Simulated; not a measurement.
# Au12Pr2, PBE: a self-consistent calculation at fixed positions

Program: an electronic-structure code (development build), plane waves with its own PAW datasets. The cell is strained, with displaced atoms. It was generated, and needn't be a real material.

## Input

Lengths are in Å, energies in eV and positions fractional. Keys for the starting density, mixing and convergence are left out.

```yaml
crystal:
  lattice:
    - [3.815373, 3.807632, 0.000879]
    - [3.815554, -3.807814, -0.001414]
    - [1.595406, -0.002682, -8.78104]
  atoms:
    - { symbol: Au, position: [0.857354, 0.930568, 0.624991] }
    - { symbol: Au, position: [0.010098, 0.163067, 0.865937] }
    - { symbol: Au, position: [0.147012, 0.03639, 0.364929] }
    - { symbol: Au, position: [0.96381, 0.825491, 0.15867] }
    - { symbol: Au, position: [0.589325, 0.117956, 0.881298] }
    - { symbol: Au, position: [0.851058, 0.476941, 0.610787] }
    - { symbol: Au, position: [0.433871, 0.833579, 0.129292] }
    - { symbol: Au, position: [0.205496, 0.50177, 0.38335] }
    - { symbol: Pr, position: [0.29513, 0.706282, 0.717525] }
    - { symbol: Pr, position: [0.703627, 0.295353, 0.242318] }
    - { symbol: Au, position: [0.417536, 0.21798, 0.589669] }
    - { symbol: Au, position: [0.787571, 0.640803, 0.922027] }
    - { symbol: Au, position: [0.63079, 0.727167, 0.407824] }
    - { symbol: Au, position: [0.229669, 0.378692, 0.049719] }
kpoints:
  mp_grid: { grid: [4, 4, 2], shift: [0.5, 0.5, 0.0] }
magnetization:
  spin_polarized: false
scf:
  occupations: { method: fermi_dirac }
  lower_state_search: "off"
hamiltonian:
  pseudopotentials: { kind: paw }
  xc: pbe
basis:
  ecutwfc: 420
```

## Result

- Free energy: -171661.1737 eV per cell, -12261.5124 eV per atom (its zero depends on the PAW datasets)
- Energy extrapolated to zero smearing: -171660.6717 eV per cell
- Valence electrons: 254
- k-points at the start of the run: 16
- Spin: not polarised

Electrons near each atom are the smooth valence density's integral over a sphere (radii in Å: Au 1.40, Pr 1.40). The spheres may overlap, only waves up to 11 Å⁻¹ are summed, and the values aren't ionic charges.

| Atom | Electrons |
|---|---|
| Au 1 | 18.14 |
| Au 2 | 18.22 |
| Au 3 | 18.08 |
| Au 4 | 18.11 |
| Au 5 | 18.22 |
| Au 6 | 18.16 |
| Au 7 | 18.08 |
| Au 8 | 18.12 |
| Pr 9 | 10.48 |
| Pr 10 | 10.45 |
| Au 11 | 17.99 |
| Au 12 | 17.93 |
| Au 13 | 18.11 |
| Au 14 | 17.93 |

Long-wave Fourier components of the smooth valence density, as its integral over the cell times exp(-iG·r), in electrons:

| h k l | d, Å | Re | Im |
|---|---|---|---|
| 0 0 1 | 8.781 | -3.48 | -1.34 |
| 1 0 0 | 5.347 | 12.6 | 5.35 |
| 0 1 0 | 5.346 | 7.68 | 6.16 |
| 0 1 1 | 4.850 | 29.8 | 0.87 |
| 1 0 1 | 4.848 | -25.4 | 4.90 |
| 0 0 2 | 4.391 | 11.7 | 0.94 |
| 1 0 -1 | 4.329 | 27.7 | -1.02 |
| 0 1 -1 | 4.327 | -16.4 | -5.14 |
| 1 -1 0 | 3.808 | 21.4 | 1.87 |
| 1 1 0 | 3.754 | -23.0 | 4.96 |
| 1 1 1 | 3.699 | -9.92 | -4.87 |
| 0 1 2 | 3.628 | -3.35 | -6.08 |
| 1 0 2 | 3.626 | -8.19 | 1.22 |
| 1 -1 -1 | 3.494 | -16.2 | 16.5 |

This state isn't known to be the ground state.
